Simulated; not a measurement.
# CoV2Se4, r2SCAN with spin-orbit coupling: a self-consistent calculation at fixed positions

Program: an electronic-structure code (development build), plane waves with its own PAW datasets. The cell is a known structure type with other elements put in, at an estimated volume. It was generated, and needn't be a real material.

## Input

Lengths are in Å, energies in eV and positions fractional. Keys for the starting density, mixing and convergence are left out.

```yaml
crystal:
  lattice:
    - [0.0, 3.466973, 0.0]
    - [3.097781, -1.733487, 0.0]
    - [0.304977, 0.0, -11.64673]
  atoms:
    - { symbol: Co, position: [0.0, 0.0, 0.0] }
    - { symbol: V, position: [0.9543, 0.9086, 0.7408] }
    - { symbol: V, position: [0.0457, 0.0914, 0.2592] }
    - { symbol: Se, position: [0.3355, 0.671, 0.6375] }
    - { symbol: Se, position: [0.6645, 0.329, 0.3625] }
    - { symbol: Se, position: [0.338, 0.676, 0.1108] }
    - { symbol: Se, position: [0.662, 0.324, 0.8892] }
kpoints:
  mp_grid: { grid: [6, 6, 2], shift: [0.0, 0.0, 0.5] }
magnetization:
  noncollinear: true
  spin_orbit: true
scf:
  occupations: { method: fermi_dirac }
hamiltonian:
  pseudopotentials: { kind: paw_fr }
  xc: r2scan
basis:
  ecutwfc: 500
```

## Result

- Free energy: -32864.6641 eV per cell, -4694.9520 eV per atom (its zero depends on the PAW datasets)
- Energy extrapolated to zero smearing: -32864.5507 eV per cell
- Valence electrons: 107
- k-points at the start of the run: 21
- Spin: spinor wavefunctions, with every site's spin moment under 0.01 μB

Electrons near each atom are the smooth valence density's integral over a sphere (radii in Å: Co 1.39, V 1.40, Se 1.40). The spheres may overlap, only waves up to 11 Å⁻¹ are summed, and the values aren't ionic charges.

| Atom | Electrons |
|---|---|
| Co 1 | 17.00 |
| V 2 | 12.47 |
| V 3 | 12.47 |
| Se 4 | 15.35 |
| Se 5 | 15.35 |
| Se 6 | 15.34 |
| Se 7 | 15.34 |

Long-wave Fourier components of the smooth valence density, as its integral over the cell times exp(-iG·r), in electrons:

| h k l | d, Å | Re | Im |
|---|---|---|---|
| 0 0 1 | 11.647 | 18.8 | 0.00 |
| 0 0 2 | 5.823 | -6.26 | 0.00 |
| 0 0 3 | 3.882 | 26.4 | 0.00 |
| 0 1 0 | 3.097 | 6.52 | 0.00 |
| 1 -1 0 | 3.025 | 6.00 | 0.00 |
| 1 0 0 | 3.025 | 6.00 | 0.00 |
| 0 1 1 | 3.012 | -0.23 | 0.00 |
| 0 1 -1 | 2.974 | 22.2 | 0.00 |
| 1 0 1 | 2.937 | 7.74 | 0.00 |
| 1 -1 -1 | 2.937 | 7.74 | 0.00 |
| 1 -1 1 | 2.919 | 12.4 | 0.00 |
| 1 0 -1 | 2.919 | 12.4 | 0.00 |
| 0 0 4 | 2.912 | -12.0 | 0.00 |
| 0 1 2 | 2.764 | 36.1 | 0.00 |

A later search on this cell and these settings reached a state 147 meV per atom lower, so the state above isn't the ground state.
